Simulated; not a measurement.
# Ti2N2Br2, a composed functional: a self-consistent calculation at fixed positions

Program: an electronic-structure code (development build), plane waves with its own PAW datasets. The cell is strained, with displaced atoms. It was generated, and needn't be a real material.

## Input

Lengths are in Å, energies in eV and positions fractional. Keys for the starting density, mixing and convergence are left out.

```yaml
crystal:
  lattice:
    - [3.96058, 0.042528, 0.08306]
    - [0.036269, 3.490054, 0.018705]
    - [0.176229, 0.046537, 8.752253]
  atoms:
    - { symbol: Ti, position: [0.009709, 0.498273, 0.088949], spin: 1.0 }
    - { symbol: Ti, position: [0.49493, 0.006578, 0.92229], spin: 1.0 }
    - { symbol: "N", position: [0.980392, 0.982219, 0.949179] }
    - { symbol: "N", position: [0.524366, 0.492925, 0.046161] }
    - { symbol: Br, position: [0.006546, 0.990452, 0.335363] }
    - { symbol: Br, position: [0.500466, 0.509959, 0.680989] }
kpoints:
  mp_grid: { grid: [3, 3, 1], shift: [0, 0, 0] }
magnetization:
  spin_polarized: true
scf:
  occupations: { method: fermi_dirac, width: 0.0463 }
hamiltonian:
  pseudopotentials: { kind: paw }
  xc:
    exchange: pbe
    correlation: pbe
    exx: { coeff: 0.168, omega: 0.149 }
basis:
  ecutwfc: 420
```

## Result

The hybrid ran on the mesh above. Its free energy and density were then corrected to a 5×5×2 mesh, by adding the change that a PBE run showed between the two meshes.

- Free energy: -11343.0766 eV per cell, -1890.5128 eV per atom (its zero depends on the PAW datasets)
- Valence electrons: 48
- k-points at the start of the run: 5
- Spin: collinear, with every site's spin moment under 0.01 μB

Electrons near each atom are the smooth valence density's integral over a sphere (radii in Å: Ti 1.40, N 1.02, Br 1.40). The spheres may overlap, only waves up to 11 Å⁻¹ are summed, and the values aren't ionic charges.

| Atom | Electrons |
|---|---|
| Ti 1 | 11.14 |
| Ti 2 | 11.33 |
| N 3 | 4.94 |
| N 4 | 4.98 |
| Br 5 | 6.03 |
| Br 6 | 6.05 |

Long-wave Fourier components of the smooth valence density, as the integral over the cell of the density times exp(-iG·r), in electrons:

| h k l | d, Å | Re | Im |
|---|---|---|---|
| 0 0 1 | 8.746 | 22.3 | -0.21 |
| 0 0 2 | 4.373 | 10.7 | 0.12 |
| 1 0 0 | 3.958 | -0.02 | 0.17 |
| 1 0 1 | 3.662 | -0.94 | -12.1 |
| 1 0 -1 | 3.551 | -0.39 | 12.6 |
| 0 1 0 | 3.489 | -0.03 | 0.29 |
| 0 1 1 | 3.252 | -0.17 | 3.58 |
| 0 1 -1 | 3.230 | 0.01 | -4.18 |
| 1 0 2 | 2.996 | -0.58 | -3.31 |
| 0 0 3 | 2.915 | 9.62 | -0.65 |
| 1 0 -2 | 2.876 | -0.46 | 4.43 |
| 0 1 2 | 2.741 | 0.92 | 18.7 |
| 0 1 -2 | 2.714 | 1.20 | -18.9 |
| 1 1 0 | 2.645 | -2.39 | 0.68 |

This state isn't known to be the ground state. A hybrid can settle in a wrong state on a partly filled d or f shell, so these values are doubtful.
